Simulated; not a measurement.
# Ba6Tl2Sr2, r2SCANh: a self-consistent calculation at fixed positions

Program: an electronic-structure code (development build), plane waves with its own PAW datasets. The cell is a known structure type with other elements put in, then strained and with its atoms displaced. It was generated, and needn't be a real material.

## Input

Lengths are in Å, energies in eV and positions fractional. Keys for the starting density, mixing and convergence are left out.

```yaml
crystal:
  lattice:
    - [7.391549, -0.128382, 0.023618]
    - [-0.128382, 7.381793, -0.044662]
    - [0.020683, -0.039112, 6.460599]
  atoms:
    - { symbol: Ba, position: [0.992592, 0.496579, 0.493005] }
    - { symbol: Ba, position: [0.000238, 0.001206, 0.50335] }
    - { symbol: Ba, position: [0.496298, 0.985396, 0.490266] }
    - { symbol: Ba, position: [0.500519, 0.499822, 0.500283] }
    - { symbol: Ba, position: [0.247675, 0.245111, 0.819231] }
    - { symbol: Ba, position: [0.751598, 0.743014, 0.190897] }
    - { symbol: Tl, position: [0.242519, 0.256458, 0.276459] }
    - { symbol: Tl, position: [0.744307, 0.745997, 0.741964] }
    - { symbol: Sr, position: [0.252537, 0.756355, 0.002338] }
    - { symbol: Sr, position: [0.738868, 0.242097, 0.997952] }
kpoints:
  mp_grid: { grid: [1, 1, 2], shift: [0, 0, 0] }
magnetization:
  spin_polarized: false
scf:
  occupations: { method: fermi_dirac, width: 0.0282 }
hamiltonian:
  pseudopotentials: { kind: paw }
  xc: r2scanh
basis:
  ecutwfc: 500
```

## Result

The hybrid ran on the mesh above. Its free energy and density were then corrected to a 3×3×3 mesh, by adding the change that an r2SCAN run showed between the two meshes.

- Free energy: -65806.7851 eV per cell, -6580.6785 eV per atom (its zero depends on the PAW datasets)
- Valence electrons: 106
- k-points at the start of the run: 2
- Spin: not polarised

Electrons near each atom are the smooth valence density's integral over a sphere (radii in Å: Ba 1.40, Tl 1.40, Sr 1.40). The spheres may overlap, only waves up to 11 Å⁻¹ are summed, and the values aren't ionic charges.

| Atom | Electrons |
|---|---|
| Ba 1 | 7.55 |
| Ba 2 | 7.56 |
| Ba 3 | 7.53 |
| Ba 4 | 7.58 |
| Ba 5 | 7.57 |
| Ba 6 | 7.61 |
| Tl 7 | 11.65 |
| Tl 8 | 11.62 |
| Sr 9 | 8.00 |
| Sr 10 | 8.00 |

Long-wave Fourier components of the smooth valence density, as its integral over the cell times exp(-iG·r), in electrons:

| h k l | d, Å | Re | Im |
|---|---|---|---|
| 1 0 0 | 7.388 | -0.40 | 0.20 |
| 0 1 0 | 7.378 | -0.15 | 0.52 |
| 0 0 1 | 6.460 | -10.9 | -0.72 |
| 1 -1 0 | 5.314 | 19.8 | 0.54 |
| 1 1 0 | 5.132 | -19.5 | -2.04 |
| 0 1 -1 | 4.889 | 9.01 | -0.21 |
| 1 0 1 | 4.878 | -9.28 | 0.05 |
| 1 0 -1 | 4.849 | 8.09 | 1.19 |
| 0 1 1 | 4.832 | -7.55 | 1.02 |
| 1 -1 1 | 4.130 | -9.66 | -0.08 |
| 1 -1 -1 | 4.078 | -10.7 | -1.47 |
| 1 1 -1 | 4.027 | 9.41 | 0.57 |
| 1 1 1 | 4.011 | 10.4 | 1.97 |
| 2 0 0 | 3.694 | -18.8 | -1.48 |

This state isn't known to be the ground state.
